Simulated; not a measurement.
# Sr4H4I4, a composed functional: a self-consistent calculation at fixed positions

Program: an electronic-structure code (development build), plane waves with its own PAW datasets. The cell is a slab in vacuum. It was generated, and needn't be a real material.

## Input

Lengths are in Å, energies in eV and positions fractional. Keys for the starting density, mixing and convergence are left out.

```yaml
crystal:
  lattice:
    - [4.308476, 0.0, 0.0]
    - [-0.001903, 4.233513, 0.0]
    - [0.0, 0.0, 28.834859]
  atoms:
    - { symbol: Sr, position: [0.508156, 0.052815, 0.192187] }
    - { symbol: Sr, position: [0.547532, 0.054452, 0.474003] }
    - { symbol: Sr, position: [0.148903, 0.51396, 0.081574] }
    - { symbol: Sr, position: [0.108605, 0.617076, 0.353164] }
    - { symbol: H, position: [0.0085, 0.993448, 0.143009] }
    - { symbol: H, position: [0.114041, 0.064302, 0.407632] }
    - { symbol: H, position: [0.559946, 0.535953, 0.141579] }
    - { symbol: H, position: [0.468365, 0.556678, 0.420423] }
    - { symbol: I, position: [0.443277, 0.96934, 0.050731] }
    - { symbol: I, position: [0.612234, 0.064738, 0.33488] }
    - { symbol: I, position: [0.959023, 0.467724, 0.224852] }
    - { symbol: I, position: [0.154494, 0.535491, 0.492745] }
kpoints:
  mp_grid: { grid: [4, 4, 1], shift: [0.0, 0.0, 0.0] }
magnetization:
  spin_polarized: false
scf:
  occupations: { method: cold, width: 0.0136 }
  lower_state_search: "off"
hamiltonian:
  pseudopotentials: { kind: paw }
  xc: { exchange: r2scan, correlation: pbesol }
basis:
  ecutwfc: 500
```

## Result

- Free energy: -44472.3408 eV per cell, -3706.0284 eV per atom (its zero depends on the PAW datasets)
- Energy extrapolated to zero smearing: -44472.3408 eV per cell
- Valence electrons: 112
- k-points at the start of the run: 10
- Spin: not polarised

Electrons near each atom are the smooth valence density's integral over a sphere (radii in Å: Sr 1.40, H 0.66, I 1.40). The spheres may overlap, only waves up to 11 Å⁻¹ are summed, and the values aren't ionic charges.

| Atom | Electrons |
|---|---|
| Sr 1 | 8.08 |
| Sr 2 | 8.14 |
| Sr 3 | 8.28 |
| Sr 4 | 8.09 |
| H 5 | 0.63 |
| H 6 | 0.63 |
| H 7 | 0.64 |
| H 8 | 0.64 |
| I 9 | 15.40 |
| I 10 | 15.29 |
| I 11 | 15.28 |
| I 12 | 15.33 |

Long-wave Fourier components of the smooth valence density, as the integral over the cell of the density times exp(-iG·r), in electrons:

| h k l | d, Å | Re | Im |
|---|---|---|---|
| 0 0 1 | 28.835 | -10.9 | -63.5 |
| 0 0 2 | 14.417 | 10.8 | -1.41 |
| 0 0 3 | 9.612 | -6.98 | -16.9 |
| 0 0 4 | 7.209 | 17.2 | -11.5 |
| 0 0 5 | 5.767 | -12.9 | -14.2 |
| 0 0 6 | 4.806 | 19.4 | -24.6 |
| 1 0 0 | 4.309 | -6.09 | -11.2 |
| 1 0 1 | 4.261 | -4.34 | 0.49 |
| 1 0 -1 | 4.261 | -10.8 | -1.02 |
| 0 1 0 | 4.234 | 0.26 | -1.52 |
| 0 1 1 | 4.189 | 5.76 | 0.13 |
| 0 1 -1 | 4.189 | 14.8 | 2.09 |
| 1 0 2 | 4.128 | -17.9 | -22.8 |
| 1 0 -2 | 4.128 | -2.28 | -20.6 |

This state isn't known to be the ground state.
